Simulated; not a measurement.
# NaBa2ReO6, revPBE: a self-consistent calculation at fixed positions

Program: an electronic-structure code (development build), plane waves with its own PAW datasets. The cell matches entry 1530581 of the Crystallography Open Database, at 0.993 times its volume per atom.

## Input

Lengths are in Å, energies in eV and positions fractional. Keys for the starting density, mixing and convergence are left out.

```yaml
crystal:
  lattice:
    - [0.0, 4.129275, 4.129275]
    - [4.129275, 0.0, 4.129275]
    - [4.129275, 4.129275, 0.0]
  atoms:
    - { symbol: Na, position: [0.5, 0.5, 0.5] }
    - { symbol: Ba, position: [0.25, 0.25, 0.25] }
    - { symbol: Ba, position: [0.75, 0.75, 0.75] }
    - { symbol: Re, position: [0.0, 0.0, 0.0] }
    - { symbol: O, position: [0.776, 0.224, 0.224] }
    - { symbol: O, position: [0.224, 0.776, 0.224] }
    - { symbol: O, position: [0.224, 0.776, 0.776] }
    - { symbol: O, position: [0.776, 0.224, 0.776] }
    - { symbol: O, position: [0.224, 0.224, 0.776] }
    - { symbol: O, position: [0.776, 0.776, 0.224] }
kpoints:
  mp_grid: { grid: [4, 4, 4], shift: [0.0, 0.0, 0.0] }
magnetization:
  spin_polarized: false
scf:
  occupations: { method: fermi_dirac }
  lower_state_search: "off"
hamiltonian:
  pseudopotentials: { kind: paw }
  xc: revpbe
basis:
  ecutwfc: 420
```

## Result

- Free energy: -27698.4965 eV per cell, -2769.8496 eV per atom (its zero depends on the PAW datasets)
- Energy extrapolated to zero smearing: -27698.4965 eV per cell
- Valence electrons: 80
- k-points at the start of the run: 8
- Spin: not polarised

Electrons near each atom are the smooth valence density's integral over a sphere (radii in Å: Na 1.40, Ba 1.40, Re 1.40, O 0.95). The spheres may overlap, only waves up to 11 Å⁻¹ are summed, and the values aren't ionic charges.

| Atom | Electrons |
|---|---|
| Na 1 | 8.63 |
| Ba 2 | 7.37 |
| Ba 3 | 7.37 |
| Re 4 | 15.45 |
| O 5 | 5.77 |
| O 6 | 5.77 |
| O 7 | 5.77 |
| O 8 | 5.77 |
| O 9 | 5.77 |
| O 10 | 5.77 |

Long-wave Fourier components of the smooth valence density, as its integral over the cell times exp(-iG·r), in electrons:

| h k l | d, Å | Re | Im |
|---|---|---|---|
| 0 0 1 | 4.768 | 8.73 | 0.00 |
| 0 1 0 | 4.768 | 8.73 | 0.00 |
| 1 0 0 | 4.768 | 8.73 | 0.00 |
| 1 1 1 | 4.768 | 8.73 | 0.00 |
| 0 1 1 | 4.129 | 18.1 | 0.00 |
| 1 0 1 | 4.129 | 18.1 | 0.00 |
| 1 1 0 | 4.129 | 18.1 | 0.00 |
| 0 1 -1 | 2.920 | 12.9 | 0.00 |
| 1 0 -1 | 2.920 | 12.9 | 0.00 |
| 1 1 2 | 2.920 | 12.9 | 0.00 |
| 1 2 1 | 2.920 | 12.9 | 0.00 |
| 1 -1 0 | 2.920 | 12.9 | 0.00 |
| 2 1 1 | 2.920 | 12.9 | 0.00 |
| 0 1 2 | 2.490 | -0.91 | 0.00 |

This state isn't known to be the ground state.
